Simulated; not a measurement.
# Pb2I4, a composed functional: a self-consistent calculation at fixed positions

Program: an electronic-structure code (development build), plane waves with its own PAW datasets. The cell is strained, with displaced atoms. It was generated, and needn't be a real material.

## Input

Lengths are in Å, energies in eV and positions fractional. Keys for the starting density, mixing and convergence are left out.

```yaml
crystal:
  lattice:
    - [4.508444, 0.033999, 0.01138]
    - [-2.224778, 4.037719, -0.027148]
    - [-2.209549, 1.258679, 13.809973]
  atoms:
    - { symbol: Pb, position: [0.996647, 0.01141, 0.987492] }
    - { symbol: Pb, position: [0.455481, 0.465639, 0.513028] }
    - { symbol: I, position: [0.108181, 0.876428, 0.368757] }
    - { symbol: I, position: [0.868281, 0.100345, 0.639903] }
    - { symbol: I, position: [0.258466, 0.677169, 0.872923] }
    - { symbol: I, position: [0.730388, 0.311473, 0.131252] }
kpoints:
  mp_grid: { grid: [5, 5, 2], shift: [0.0, 0.0, 0.5] }
magnetization:
  spin_polarized: false
scf:
  occupations: { method: fermi_dirac, width: 0.02 }
  lower_state_search: "off"
hamiltonian:
  pseudopotentials: { kind: paw }
  xc: { exchange: { rpbe: 0.85, rpw86: 0.15 }, correlation: pbe }
basis:
  ecutwfc: 420
```

## Result

- Free energy: -53981.9777 eV per cell, -8996.9963 eV per atom (its zero depends on the PAW datasets)
- Energy extrapolated to zero smearing: -53981.9777 eV per cell
- Valence electrons: 96
- k-points at the start of the run: 25
- Spin: not polarised

Electrons near each atom are the smooth valence density's integral over a sphere (radii in Å: Pb 1.40, I 1.40). The spheres may overlap, only waves up to 11 Å⁻¹ are summed, and the values aren't ionic charges.

| Atom | Electrons |
|---|---|
| Pb 1 | 11.86 |
| Pb 2 | 11.83 |
| I 3 | 15.07 |
| I 4 | 15.11 |
| I 5 | 15.14 |
| I 6 | 15.07 |

Long-wave Fourier components of the smooth valence density, as its integral over the cell times exp(-iG·r), in electrons:

| h k l | d, Å | Re | Im |
|---|---|---|---|
| 0 0 1 | 13.822 | 1.00 | 2.39 |
| 0 0 2 | 6.911 | 18.1 | 0.15 |
| 0 0 3 | 4.607 | 1.92 | 3.79 |
| 0 1 0 | 4.039 | 8.97 | -1.66 |
| 0 1 1 | 3.971 | -5.13 | 0.76 |
| 1 0 0 | 3.947 | 16.1 | -1.11 |
| 1 0 -1 | 3.895 | -0.42 | 1.86 |
| 1 -1 -1 | 3.895 | 10.5 | -0.81 |
| 1 -1 0 | 3.854 | -0.18 | 1.45 |
| 0 1 -1 | 3.790 | 3.04 | -0.63 |
| 1 0 1 | 3.703 | 9.73 | 1.91 |
| 1 -1 -2 | 3.651 | 6.46 | 0.43 |
| 0 1 2 | 3.627 | -38.2 | -0.21 |
| 1 0 -2 | 3.578 | -40.0 | -8.58 |

This state isn't known to be the ground state.
